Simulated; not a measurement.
# CsEuCl3, PBE +U: a self-consistent calculation at fixed positions

Program: an electronic-structure code (development build), plane waves with its own PAW datasets. The cell is strained, with displaced atoms. It was generated, and needn't be a real material.

## Input

Lengths are in Å, energies in eV and positions fractional. Keys for the starting density, mixing and convergence are left out.

```yaml
crystal:
  lattice:
    - [5.498044, 0.123962, 0.073056]
    - [0.123962, 5.926352, -0.049288]
    - [0.073461, -0.049561, 5.703543]
  atoms:
    - { symbol: Cs, position: [0.035078, 0.017957, 0.986806] }
    - { symbol: Eu, position: [0.52308, 0.55512, 0.507244] }
    - { symbol: Cl, position: [0.528193, 0.544667, 0.978545] }
    - { symbol: Cl, position: [0.00715, 0.471635, 0.451271] }
    - { symbol: Cl, position: [0.491049, 0.0214, 0.503112] }
kpoints:
  mp_grid: { grid: [4, 3, 3], shift: [0.5, 0.0, 0.5] }
magnetization:
  spin_polarized: true
scf:
  occupations: { method: fermi_dirac }
hamiltonian:
  pseudopotentials: { kind: paw }
  xc: pbe
  hubbard:
    projectors: all-electron-ortho-atomic
    sites: [{ species: Eu, l: f, u_eff: 4.88 }]
basis:
  ecutwfc: 420
```

## Result

- Free energy: -17686.6807 eV per cell, -3537.3361 eV per atom (its zero depends on the PAW datasets)
- Energy extrapolated to zero smearing: -17686.6807 eV per cell
- Valence electrons: 47
- k-points at the start of the run: 18
- Spin: collinear
- Total spin moment of the cell: about 7.0 μB

Electrons near each atom are the smooth valence density's integral over a sphere (radii in Å: Cs 1.40, Eu 1.40, Cl 1.28). The spheres may overlap, only waves up to 11 Å⁻¹ are summed, and the values aren't ionic charges. The spin moments are the program's own, from other spheres that don't overlap.

| Atom | Electrons | Spin moment, μB |
|---|---|---|
| Cs 1 | 6.67 | 0.00 |
| Eu 2 | 14.87 | 6.82 |
| Cl 3 | 6.24 | -0.01 |
| Cl 4 | 6.25 | -0.01 |
| Cl 5 | 6.23 | -0.01 |

Eigenvalues of the Hubbard occupation matrices (spin up; spin down):

- Eu 2 4f: 0.99 0.99 1.00 1.00 1.00 1.00 1.00; 0.00 0.00 0.00 0.00 0.00 0.00 0.00

Long-wave Fourier components of the smooth valence density, as its integral over the cell times exp(-iG·r), in electrons:

| h k l | d, Å | Re | Im |
|---|---|---|---|
| 0 1 0 | 5.921 | -12.6 | 3.87 |
| 0 0 1 | 5.701 | -13.4 | 0.29 |
| 1 0 0 | 5.493 | -13.4 | 1.09 |
| 0 1 -1 | 4.144 | 11.8 | -2.60 |
| 1 1 0 | 4.118 | 9.81 | -9.84 |
| 0 1 1 | 4.071 | 10.5 | -1.00 |
| 1 0 1 | 4.010 | 11.7 | -3.83 |
| 1 -1 0 | 3.942 | 11.5 | 2.56 |
| 1 0 -1 | 3.904 | 11.8 | 0.96 |
| 1 1 1 | 3.350 | 6.04 | 4.66 |
| 1 1 -1 | 3.326 | 5.12 | -0.05 |
| 1 -1 1 | 3.291 | 4.95 | 0.24 |
| 1 -1 -1 | 3.196 | 4.27 | -4.46 |
| 0 2 0 | 2.961 | 20.0 | -8.45 |

This state isn't known to be the ground state.
